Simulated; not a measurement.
# CNiO6Sr2, PBE: a self-consistent calculation at fixed positions

Program: an electronic-structure code (development build), plane waves with its own PAW datasets. The cell is a crystal's, with a point defect. It was generated, and needn't be a real material.

## Input

Lengths are in Å, energies in eV and positions fractional. Keys for the starting density, mixing and convergence are left out.

```yaml
crystal:
  lattice:
    - [0.063815, 5.704262, -0.086619]
    - [5.288446, 0.063815, -0.095327]
    - [2.744188, 2.945879, -4.118789]
  atoms:
    - { symbol: C, position: [0.511403, 0.499648, 0.001935] }
    - { symbol: Ni, position: [0.989904, 0.985427, 0.013315] }
    - { symbol: O, position: [0.237755, 0.284394, 0.991289] }
    - { symbol: O, position: [0.295157, 0.764471, 0.014824] }
    - { symbol: O, position: [0.783502, 0.719066, 0.000123] }
    - { symbol: O, position: [0.700378, 0.22105, 0.010805] }
    - { symbol: O, position: [0.248371, 0.259939, 0.483547] }
    - { symbol: O, position: [0.746801, 0.752681, 0.498622] }
    - { symbol: Sr, position: [0.741196, 0.246088, 0.493813] }
    - { symbol: Sr, position: [0.239005, 0.735926, 0.516496] }
kpoints:
  mp_grid: { grid: [4, 4, 5], shift: [0.0, 0.5, 0.5] }
magnetization:
  spin_polarized: false
scf:
  occupations: { method: fermi_dirac, width: 0.0228 }
  lower_state_search: "off"
hamiltonian:
  pseudopotentials: { kind: paw }
  xc: pbe
basis:
  ecutwfc: 420
```

## Result

- Free energy: -16577.1721 eV per cell, -1657.7172 eV per atom (its zero depends on the PAW datasets)
- Energy extrapolated to zero smearing: -16577.1599 eV per cell
- Valence electrons: 78
- k-points at the start of the run: 40
- Spin: not polarised

Electrons near each atom are the smooth valence density's integral over a sphere (radii in Å: C 1.06, Ni 1.38, O 0.95, Sr 1.40). The spheres may overlap, only waves up to 11 Å⁻¹ are summed, and the values aren't ionic charges.

| Atom | Electrons |
|---|---|
| C 1 | 3.07 |
| Ni 2 | 17.86 |
| O 3 | 5.47 |
| O 4 | 5.48 |
| O 5 | 5.53 |
| O 6 | 5.50 |
| O 7 | 5.49 |
| O 8 | 5.51 |
| Sr 9 | 8.05 |
| Sr 10 | 8.05 |

Long-wave Fourier components of the smooth valence density, as its integral over the cell times exp(-iG·r), in electrons:

| h k l | d, Å | Re | Im |
|---|---|---|---|
| 1 0 1 | 4.719 | 11.7 | 0.06 |
| 1 0 0 | 4.588 | 11.1 | 1.04 |
| 0 1 1 | 4.489 | 11.5 | 0.04 |
| 0 1 0 | 4.350 | 11.1 | 1.47 |
| 0 0 1 | 4.025 | 15.3 | -2.00 |
| 1 1 1 | 3.920 | 14.4 | 0.45 |
| 1 -1 0 | 3.833 | 14.9 | -0.33 |
| 1 1 2 | 2.875 | 14.1 | -1.20 |
| 2 0 1 | 2.851 | 17.0 | 3.08 |
| 1 -1 -1 | 2.782 | 14.3 | -0.15 |
| 1 -1 1 | 2.769 | 14.1 | -2.06 |
| 1 1 0 | 2.746 | 13.4 | 4.15 |
| 0 2 1 | 2.643 | 14.8 | 1.54 |
| 1 0 2 | 2.456 | 9.40 | -0.68 |

This state isn't known to be the ground state.
